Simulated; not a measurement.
# O6Co2B2, LDA: a self-consistent calculation at fixed positions

Program: an electronic-structure code (development build), plane waves with its own PAW datasets. The cell is a known structure type with other elements put in, then strained and with its atoms displaced. It was generated, and needn't be a real material.

## Input

Lengths are in Å, energies in eV and positions fractional. Keys for the starting density, mixing and convergence are left out.

```yaml
crystal:
  lattice:
    - [2.218884, 3.916302, -0.03098]
    - [-2.226636, 3.920778, -0.014822]
    - [-0.014648, -2.64056, 4.857579]
  atoms:
    - { symbol: O, position: [0.952832, 0.247046, 0.750562] }
    - { symbol: O, position: [0.53923, 0.967404, 0.754717] }
    - { symbol: O, position: [0.242998, 0.550872, 0.751708] }
    - { symbol: O, position: [0.052531, 0.748348, 0.250153] }
    - { symbol: O, position: [0.454735, 0.048405, 0.248215] }
    - { symbol: O, position: [0.748587, 0.457714, 0.255846] }
    - { symbol: Co, position: [0.003934, 0.99515, 0.99178] }
    - { symbol: Co, position: [0.499434, 0.500563, 0.503855] }
    - { symbol: B, position: [0.236621, 0.266765, 0.745858] }
    - { symbol: B, position: [0.745791, 0.738007, 0.241653] }
kpoints:
  mp_grid: { grid: [5, 5, 4], shift: [0.5, 0.5, 0.0] }
magnetization:
  spin_polarized: false
scf:
  occupations: { method: gaussian, width: 0.0558 }
  lower_state_search: "off"
hamiltonian:
  pseudopotentials: { kind: paw }
  xc: lda
basis:
  ecutwfc: 420
```

## Result

- Free energy: -13757.3604 eV per cell, -1375.7360 eV per atom (its zero depends on the PAW datasets)
- Energy extrapolated to zero smearing: -13757.3604 eV per cell
- Valence electrons: 76
- k-points at the start of the run: 51
- Spin: not polarised

Electrons near each atom are the smooth valence density's integral over a sphere (radii in Å: O 0.95, Co 1.39, B 1.15). The spheres may overlap, only waves up to 11 Å⁻¹ are summed, and the values aren't ionic charges.

| Atom | Electrons |
|---|---|
| O 1 | 5.86 |
| O 2 | 5.85 |
| O 3 | 5.92 |
| O 4 | 5.80 |
| O 5 | 5.85 |
| O 6 | 5.88 |
| Co 7 | 17.13 |
| Co 8 | 17.07 |
| B 9 | 6.12 |
| B 10 | 5.87 |

Long-wave Fourier components of the smooth valence density, as its integral over the cell times exp(-iG·r), in electrons:

| h k l | d, Å | Re | Im |
|---|---|---|---|
| 0 0 1 | 4.842 | 0.13 | 1.11 |
| 1 1 -1 | 3.794 | 0.13 | -0.72 |
| 0 1 0 | 3.740 | -0.14 | 0.24 |
| 1 0 0 | 3.722 | 0.12 | -0.72 |
| 1 1 0 | 3.432 | 19.5 | 0.25 |
| 1 0 -1 | 3.428 | 19.2 | -1.16 |
| 0 1 -1 | 3.415 | 19.4 | -0.14 |
| 1 1 -2 | 2.679 | 28.5 | -0.84 |
| 0 1 1 | 2.649 | 29.1 | 0.97 |
| 1 0 1 | 2.630 | 28.3 | 0.29 |
| 0 0 2 | 2.421 | -2.26 | 1.02 |
| 1 0 -2 | 2.335 | 0.08 | -1.59 |
| 0 1 -2 | 2.323 | 0.03 | -0.91 |
| 1 1 1 | 2.321 | -0.51 | 1.02 |

This state isn't known to be the ground state.
